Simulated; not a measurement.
# H6Cs2Be2, PBE: a self-consistent calculation at fixed positions

Program: an electronic-structure code (development build), plane waves with its own PAW datasets. The cell is strained, with displaced atoms. It was generated, and needn't be a real material.

## Input

Lengths are in Å, energies in eV and positions fractional. Keys for the starting density, mixing and convergence are left out.

```yaml
crystal:
  lattice:
    - [4.988212, 0.030359, -0.101665]
    - [0.035356, 5.790898, -0.152943]
    - [-2.517596, -0.20669, 7.192776]
  atoms:
    - { symbol: H, position: [0.907, 0.248982, 0.639457] }
    - { symbol: H, position: [0.086054, 0.750639, 0.361538] }
    - { symbol: Cs, position: [0.182558, 0.749992, 0.770426] }
    - { symbol: Cs, position: [0.82146, 0.246129, 0.232864] }
    - { symbol: H, position: [0.695487, 0.45123, 0.82802] }
    - { symbol: H, position: [0.29613, 0.959307, 0.169061] }
    - { symbol: H, position: [0.305133, 0.548648, 0.172696] }
    - { symbol: H, position: [0.695974, 0.053283, 0.82733] }
    - { symbol: Be, position: [0.758659, 0.251271, 0.760864] }
    - { symbol: Be, position: [0.242053, 0.747978, 0.236696] }
kpoints:
  mp_grid: { grid: [4, 3, 3], shift: [0.5, 0.0, 0.5] }
magnetization:
  spin_polarized: false
scf:
  occupations: { method: fermi_dirac }
  lower_state_search: "off"
hamiltonian:
  pseudopotentials: { kind: paw }
  xc: pbe
basis:
  ecutwfc: 420
```

## Result

- Free energy: -11623.2881 eV per cell, -1162.3288 eV per atom (its zero depends on the PAW datasets)
- Energy extrapolated to zero smearing: -11623.2881 eV per cell
- Valence electrons: 28
- k-points at the start of the run: 18
- Spin: not polarised

Electrons near each atom are the smooth valence density's integral over a sphere (radii in Å: H 0.66, Cs 1.40, Be 1.31). The spheres may overlap, only waves up to 11 Å⁻¹ are summed, and the values aren't ionic charges.

| Atom | Electrons |
|---|---|
| H 1 | 0.71 |
| H 2 | 0.69 |
| Cs 3 | 6.69 |
| Cs 4 | 6.69 |
| H 5 | 0.73 |
| H 6 | 0.70 |
| H 7 | 0.74 |
| H 8 | 0.72 |
| Be 9 | 2.44 |
| Be 10 | 2.33 |

Long-wave Fourier components of the smooth valence density, as its integral over the cell times exp(-iG·r), in electrons:

| h k l | d, Å | Re | Im |
|---|---|---|---|
| 0 0 1 | 7.133 | 2.58 | 0.01 |
| 0 1 0 | 5.784 | 0.14 | -0.08 |
| 1 0 -1 | 4.742 | -4.73 | 0.02 |
| 1 0 0 | 4.675 | 5.21 | -0.02 |
| 0 1 -1 | 4.614 | 6.02 | 0.22 |
| 0 1 1 | 4.381 | -5.66 | -0.03 |
| 1 1 -1 | 3.720 | 3.45 | -0.05 |
| 1 -1 0 | 3.647 | -11.2 | 0.11 |
| 1 1 0 | 3.624 | 11.3 | 0.02 |
| 1 -1 -1 | 3.617 | -3.46 | 0.16 |
| 0 0 2 | 3.566 | -11.9 | 0.12 |
| 1 0 -2 | 3.482 | -2.48 | -0.08 |
| 1 0 1 | 3.402 | 0.31 | -0.26 |
| 0 1 -2 | 3.110 | 2.04 | 0.15 |

This state isn't known to be the ground state.
